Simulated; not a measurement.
# BaHf2NiO5, r2SCANh: a self-consistent calculation at fixed positions

Program: an electronic-structure code (development build), plane waves with its own PAW datasets. The cell is a known structure type with other elements put in, then strained and with its atoms displaced. It was generated, and needn't be a real material.

## Input

Lengths are in Å, energies in eV and positions fractional. Keys for the starting density, mixing and convergence are left out.

```yaml
crystal:
  lattice:
    - [0.042356, 5.706846, 0.018652]
    - [3.564396, 0.027505, 0.129666]
    - [1.60705, 2.848837, -5.573166]
  atoms:
    - { symbol: Ba, position: [0.976972, 0.994241, 0.009795] }
    - { symbol: Hf, position: [0.736097, 0.215488, 0.586388] }
    - { symbol: Hf, position: [0.281125, 0.742255, 0.354147] }
    - { symbol: Ni, position: [0.497882, 0.54406, 0.010195] }
    - { symbol: O, position: [0.115387, 0.347499, 0.317804] }
    - { symbol: O, position: [0.630519, 0.349065, 0.251167] }
    - { symbol: O, position: [0.850878, 0.660936, 0.703022] }
    - { symbol: O, position: [0.353749, 0.700071, 0.712926] }
    - { symbol: O, position: [0.525079, 0.059304, 0.969509] }
kpoints:
  mp_grid: { grid: [2, 3, 2], shift: [0, 0, 0] }
magnetization:
  spin_polarized: false
scf:
  occupations: { method: fermi_dirac }
hamiltonian:
  pseudopotentials: { kind: paw }
  xc: r2scanh
basis:
  ecutwfc: 500
```

## Result

The hybrid ran on the mesh above. Its free energy and density were then corrected to a 4×5×3 mesh, by adding the change that an r2SCAN run showed between the two meshes.

- Free energy: -46119.8997 eV per cell, -5124.4333 eV per atom (its zero depends on the PAW datasets)
- Valence electrons: 110
- k-points at the start of the run: 8
- Spin: not polarised

Electrons near each atom are the smooth valence density's integral over a sphere (radii in Å: Ba 1.40, Hf 1.40, Ni 1.38, O 0.95). The spheres may overlap, only waves up to 11 Å⁻¹ are summed, and the values aren't ionic charges.

| Atom | Electrons |
|---|---|
| Ba 1 | 7.48 |
| Hf 2 | 24.03 |
| Hf 3 | 24.41 |
| Ni 4 | 18.97 |
| O 5 | 5.97 |
| O 6 | 5.71 |
| O 7 | 5.78 |
| O 8 | 5.60 |
| O 9 | 5.92 |

Long-wave Fourier components of the smooth valence density, as its integral over the cell times exp(-iG·r), in electrons:

| h k l | d, Å | Re | Im |
|---|---|---|---|
| 0 0 1 | 5.636 | -9.37 | -6.52 |
| 1 0 0 | 5.103 | -21.1 | 2.34 |
| 1 0 1 | 5.080 | -40.2 | -0.97 |
| 0 1 0 | 3.464 | -11.7 | 3.78 |
| 0 1 1 | 3.325 | 2.80 | 11.6 |
| 1 0 -1 | 3.147 | 9.63 | -4.21 |
| 1 0 2 | 3.130 | 21.9 | 12.7 |
| 1 1 1 | 3.039 | -14.4 | -10.6 |
| 1 -1 0 | 2.999 | -23.3 | 9.41 |
| 2 0 1 | 2.853 | 34.8 | -0.89 |
| 0 0 2 | 2.818 | 8.87 | -0.15 |
| 1 1 0 | 2.749 | 43.5 | 0.28 |
| 1 -1 1 | 2.712 | 37.0 | -0.40 |
| 0 1 -1 | 2.680 | -13.9 | 0.14 |

This state isn't known to be the ground state.
